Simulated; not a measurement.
# Zn2TlSe6, PBE0: a self-consistent calculation at fixed positions

Program: an electronic-structure code (development build), plane waves with its own PAW datasets. The cell is a known structure type with other elements put in, at an estimated volume. It was generated, and needn't be a real material.

## Input

Lengths are in Å, energies in eV and positions fractional. Keys for the starting density, mixing and convergence are left out.

```yaml
crystal:
  lattice:
    - [0.0, 5.42862, 0.0]
    - [3.948665, 0.0, 0.0]
    - [1.974332, 2.71431, -10.581721]
  atoms:
    - { symbol: Zn, position: [0.32106, 0.82106, 0.35788] }
    - { symbol: Zn, position: [0.67894, 0.17894, 0.64212] }
    - { symbol: Tl, position: [0.0, 0.0, 0.0] }
    - { symbol: Se, position: [0.22596, 0.22596, 0.54808] }
    - { symbol: Se, position: [0.77404, 0.77404, 0.45192] }
    - { symbol: Se, position: [0.63949, 0.39599, 0.20802] }
    - { symbol: Se, position: [0.15249, 0.39599, 0.20802] }
    - { symbol: Se, position: [0.36051, 0.60401, 0.79198] }
    - { symbol: Se, position: [0.84751, 0.60401, 0.79198] }
kpoints:
  mp_grid: { grid: [2, 3, 1], shift: [0, 0, 0] }
magnetization:
  spin_polarized: false
scf:
  occupations: { method: gaussian, width: 0.0654 }
hamiltonian:
  pseudopotentials: { kind: paw }
  xc: pbe0
total_charge: 1
basis:
  ecutwfc: 420
```

## Result

The hybrid ran on the mesh above. Its free energy and density were then corrected to a 4×5×2 mesh, by adding the change that a PBE run showed between the two meshes.

- Free energy: -50910.4172 eV per cell, -5656.7130 eV per atom (its zero depends on the PAW datasets)
- Valence electrons: 132
- k-points at the start of the run: 4
- Spin: not polarised

Electrons near each atom are the smooth valence density's integral over a sphere (radii in Å: Zn 1.40, Tl 1.40, Se 1.40). The spheres may overlap, only waves up to 11 Å⁻¹ are summed, and the values aren't ionic charges.

| Atom | Electrons |
|---|---|
| Zn 1 | 10.80 |
| Zn 2 | 10.80 |
| Tl 3 | 11.09 |
| Se 4 | 14.61 |
| Se 5 | 14.61 |
| Se 6 | 14.70 |
| Se 7 | 14.70 |
| Se 8 | 14.70 |
| Se 9 | 14.70 |

Long-wave Fourier components of the smooth valence density, as its integral over the cell times exp(-iG·r), in electrons:

| h k l | d, Å | Re | Im |
|---|---|---|---|
| 0 0 1 | 10.582 | -15.6 | 0.00 |
| 0 0 2 | 5.291 | -19.2 | 0.00 |
| 1 0 0 | 5.258 | 3.62 | 0.00 |
| 1 0 1 | 5.258 | 3.63 | 0.00 |
| 1 0 2 | 4.302 | 17.6 | 0.00 |
| 1 0 -1 | 4.302 | 17.6 | 0.00 |
| 0 1 0 | 3.882 | -18.9 | 0.00 |
| 0 1 1 | 3.882 | -18.9 | 0.00 |
| 0 0 3 | 3.527 | -24.1 | 0.00 |
| 0 1 2 | 3.446 | -2.01 | 0.00 |
| 0 1 -1 | 3.446 | -2.03 | 0.00 |
| 1 0 3 | 3.338 | 11.3 | 0.00 |
| 1 0 -2 | 3.338 | 11.3 | 0.00 |
| 1 1 1 | 3.193 | 14.5 | 0.00 |

This state isn't known to be the ground state.
